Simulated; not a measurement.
# Cs3Cl6Zr, a composed functional: a self-consistent calculation at fixed positions

Program: an electronic-structure code (development build), plane waves with its own PAW datasets. The cell is a known structure type with other elements put in, at an estimated volume. It was generated, and needn't be a real material.

## Input

Lengths are in Å, energies in eV and positions fractional. Keys for the starting density, mixing and convergence are left out.

```yaml
crystal:
  lattice:
    - [0.0, 5.50998, 5.50998]
    - [5.50998, 0.0, 5.50998]
    - [5.50998, 5.50998, 0.0]
  atoms:
    - { symbol: Cs, position: [0.25, 0.25, 0.25] }
    - { symbol: Cs, position: [0.75, 0.75, 0.75] }
    - { symbol: Cs, position: [0.5, 0.5, 0.5] }
    - { symbol: Cl, position: [0.238, 0.762, 0.762] }
    - { symbol: Cl, position: [0.762, 0.238, 0.762] }
    - { symbol: Cl, position: [0.762, 0.238, 0.238] }
    - { symbol: Cl, position: [0.238, 0.762, 0.238] }
    - { symbol: Cl, position: [0.762, 0.762, 0.238] }
    - { symbol: Cl, position: [0.238, 0.238, 0.762] }
    - { symbol: Zr, position: [0.0, 0.0, 0.0] }
kpoints:
  mp_grid: { grid: [3, 3, 3], shift: [0.0, 0.0, 0.0] }
magnetization:
  spin_polarized: false
scf:
  occupations: { method: fermi_dirac }
  lower_state_search: "off"
hamiltonian:
  pseudopotentials: { kind: paw }
  xc: { exchange: r2scan, correlation: pbesol }
basis:
  ecutwfc: 500
```

## Result

- Free energy: -27829.8316 eV per cell, -2782.9832 eV per atom (its zero depends on the PAW datasets)
- Energy extrapolated to zero smearing: -27829.7140 eV per cell
- Valence electrons: 81
- k-points at the start of the run: 4
- Spin: not polarised

Electrons near each atom are the smooth valence density's integral over a sphere (radii in Å: Cs 1.40, Cl 1.28, Zr 1.40). The spheres may overlap, only waves up to 11 Å⁻¹ are summed, and the values aren't ionic charges.

| Atom | Electrons |
|---|---|
| Cs 1 | 6.67 |
| Cs 2 | 6.67 |
| Cs 3 | 6.86 |
| Cl 4 | 6.29 |
| Cl 5 | 6.29 |
| Cl 6 | 6.29 |
| Cl 7 | 6.29 |
| Cl 8 | 6.29 |
| Cl 9 | 6.29 |
| Zr 10 | 9.78 |

Long-wave Fourier components of the smooth valence density, as its integral over the cell times exp(-iG·r), in electrons:

| h k l | d, Å | Re | Im |
|---|---|---|---|
| 0 0 1 | 6.362 | 5.69 | 0.00 |
| 0 1 0 | 6.362 | 5.69 | 0.00 |
| 1 0 0 | 6.362 | 5.69 | 0.00 |
| 1 1 1 | 6.362 | 5.69 | 0.00 |
| 0 1 1 | 5.510 | 14.9 | 0.00 |
| 1 0 1 | 5.510 | 14.9 | 0.00 |
| 1 1 0 | 5.510 | 14.9 | 0.00 |
| 0 1 -1 | 3.896 | 11.7 | 0.00 |
| 1 0 -1 | 3.896 | 11.7 | 0.00 |
| 1 1 2 | 3.896 | 11.7 | 0.00 |
| 1 2 1 | 3.896 | 11.7 | 0.00 |
| 1 -1 0 | 3.896 | 11.7 | 0.00 |
| 2 1 1 | 3.896 | 11.7 | 0.00 |
| 0 1 2 | 3.323 | 2.21 | 0.00 |

This state isn't known to be the ground state.
